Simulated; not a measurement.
# Ni3Mo3Sb3, a composed functional: a self-consistent calculation at fixed positions

Program: an electronic-structure code (development build), plane waves with its own PAW datasets. The cell is a known structure type with other elements put in, then strained and with its atoms displaced. It was generated, and needn't be a real material.

## Input

Lengths are in Å, energies in eV and positions fractional. Keys for the starting density, mixing and convergence are left out.

```yaml
crystal:
  lattice:
    - [3.053915, 5.293498, 0.041555]
    - [-3.056607, 5.295052, 0.067888]
    - [-0.016642, 0.039933, 3.857882]
  atoms:
    - { symbol: Ni, position: [0.275674, 0.749064, 0.030893] }
    - { symbol: Ni, position: [0.749546, 0.020053, 0.037048] }
    - { symbol: Ni, position: [0.994218, 0.246149, 0.034655] }
    - { symbol: Mo, position: [0.597045, 0.392159, 0.526782] }
    - { symbol: Mo, position: [0.41296, 0.991234, 0.515691] }
    - { symbol: Mo, position: [0.994521, 0.559202, 0.493331] }
    - { symbol: Sb, position: [0.354471, 0.319733, 0.979368] }
    - { symbol: Sb, position: [0.661562, 0.67513, 0.00864] }
    - { symbol: Sb, position: [0.99122, 0.997446, 0.517651] }
kpoints:
  mp_grid: { grid: [2, 2, 3], shift: [0, 0, 0] }
magnetization:
  spin_polarized: false
scf:
  occupations: { method: fermi_dirac }
hamiltonian:
  pseudopotentials: { kind: paw }
  xc:
    exchange: pbe
    correlation: pbe
    exx: { coeff: 0.34, omega: 0.32 }
basis:
  ecutwfc: 420
```

## Result

The hybrid ran on the mesh above. Its free energy and density were then corrected to a 4×4×5 mesh, by adding the change that a PBE run showed between the two meshes.

- Free energy: -51854.7449 eV per cell, -5761.6383 eV per atom (its zero depends on the PAW datasets)
- Valence electrons: 141
- k-points at the start of the run: 8
- Spin: not polarised

Electrons near each atom are the smooth valence density's integral over a sphere (radii in Å: Ni 1.38, Mo 1.40, Sb 1.40). The spheres may overlap, only waves up to 11 Å⁻¹ are summed, and the values aren't ionic charges.

| Atom | Electrons |
|---|---|
| Ni 1 | 18.45 |
| Ni 2 | 18.62 |
| Ni 3 | 18.41 |
| Mo 4 | 13.04 |
| Mo 5 | 12.95 |
| Mo 6 | 12.85 |
| Sb 7 | 13.96 |
| Sb 8 | 13.97 |
| Sb 9 | 13.92 |

Long-wave Fourier components of the smooth valence density, as its integral over the cell times exp(-iG·r), in electrons:

| h k l | d, Å | Re | Im |
|---|---|---|---|
| 1 1 0 | 5.293 | 10.7 | -3.28 |
| 0 1 0 | 5.293 | 9.94 | -4.43 |
| 1 0 0 | 5.291 | 4.26 | 3.20 |
| 0 0 1 | 3.857 | 26.2 | -5.57 |
| 1 1 1 | 3.148 | 2.95 | -2.79 |
| 0 1 1 | 3.144 | 3.98 | -2.69 |
| 1 0 1 | 3.121 | -1.17 | -4.23 |
| 1 0 -1 | 3.113 | -4.43 | 4.15 |
| 0 1 -1 | 3.091 | 0.59 | 2.24 |
| 1 1 -1 | 3.087 | 5.61 | 0.18 |
| 1 2 0 | 3.056 | 12.6 | 11.1 |
| 2 1 0 | 3.055 | -1.05 | -12.1 |
| 1 -1 0 | 3.055 | -0.92 | 14.7 |
| 2 2 0 | 2.647 | 0.76 | 2.36 |

This state isn't known to be the ground state.
